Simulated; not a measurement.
# Sr2Fe2O4, PBE +U: a self-consistent calculation at fixed positions

Program: an electronic-structure code (development build), plane waves with its own PAW datasets. The cell is a slab in vacuum. It was generated, and needn't be a real material.

## Input

Lengths are in Å, energies in eV and positions fractional. Keys for the starting density, mixing and convergence are left out.

```yaml
crystal:
  lattice:
    - [5.292508, 0.0, 0.0]
    - [-0.011272, -3.993603, 0.0]
    - [0.0, 0.0, 16.649913]
  atoms:
    - { symbol: Sr, position: [0.657447, 0.491199, 0.035659] }
    - { symbol: Sr, position: [0.998288, 0.51269, 0.19248] }
    - { symbol: Fe, position: [0.092962, 0.970336, 0.0305], spin: 4.0 }
    - { symbol: Fe, position: [0.533769, 0.037816, 0.200362], spin: -4.0 }
    - { symbol: O, position: [0.807182, 0.974611, 0.10946] }
    - { symbol: O, position: [0.306651, 0.99602, 0.27761] }
    - { symbol: O, position: [0.147462, 0.533022, 0.052215] }
    - { symbol: O, position: [0.575138, 0.53477, 0.181518] }
kpoints:
  mp_grid: { grid: [4, 5, 1], shift: [0.0, 0.5, 0.0] }
magnetization:
  spin_polarized: true
scf:
  occupations: { method: fermi_dirac }
hamiltonian:
  pseudopotentials: { kind: paw }
  xc: pbe
  hubbard:
    projectors: all-electron-ortho-atomic
    sites: [{ species: Fe, l: d, u_eff: 6.61 }]
basis:
  ecutwfc: 420
```

## Result

- Free energy: -18315.2836 eV per cell, -2289.4105 eV per atom (its zero depends on the PAW datasets)
- Energy extrapolated to zero smearing: -18315.2348 eV per cell
- Valence electrons: 76
- k-points at the start of the run: 11
- Spin: collinear
- Total spin moment of the cell: about 0.4 μB

Electrons near each atom are the smooth valence density's integral over a sphere (radii in Å: Sr 1.40, Fe 1.40, O 0.95). The spheres may overlap, only waves up to 11 Å⁻¹ are summed, and the values aren't ionic charges. The spin moments are the program's own, from other spheres that don't overlap.

| Atom | Electrons | Spin moment, μB |
|---|---|---|
| Sr 1 | 8.15 | 0.00 |
| Sr 2 | 8.16 | 0.00 |
| Fe 3 | 15.59 | 3.07 |
| Fe 4 | 15.90 | -2.92 |
| O 5 | 5.70 | 0.07 |
| O 6 | 5.54 | 0.14 |
| O 7 | 5.69 | 0.03 |
| O 8 | 5.69 | 0.04 |

Long-wave Fourier components of the smooth valence density, as its integral over the cell times exp(-iG·r), in electrons:

| h k l | d, Å | Re | Im |
|---|---|---|---|
| 0 0 1 | 16.650 | 44.7 | -46.3 |
| 0 0 2 | 8.325 | -0.53 | -35.8 |
| 0 0 3 | 5.550 | -2.45 | -3.88 |
| 1 0 0 | 5.293 | -0.35 | -0.68 |
| 1 0 1 | 5.044 | 10.6 | 10.1 |
| 1 0 -1 | 5.044 | 7.22 | -7.95 |
| 1 0 2 | 4.466 | 28.0 | -3.58 |
| 1 0 -2 | 4.466 | 13.1 | -3.09 |
| 0 0 4 | 4.162 | 17.9 | -0.69 |
| 0 1 0 | 3.994 | 12.9 | 2.72 |
| 0 1 1 | 3.884 | 4.16 | -5.84 |
| 0 1 -1 | 3.884 | 4.18 | 12.6 |
| 1 0 3 | 3.830 | 17.5 | -28.6 |
| 1 0 -3 | 3.830 | 13.0 | 1.80 |

This state isn't known to be the ground state.
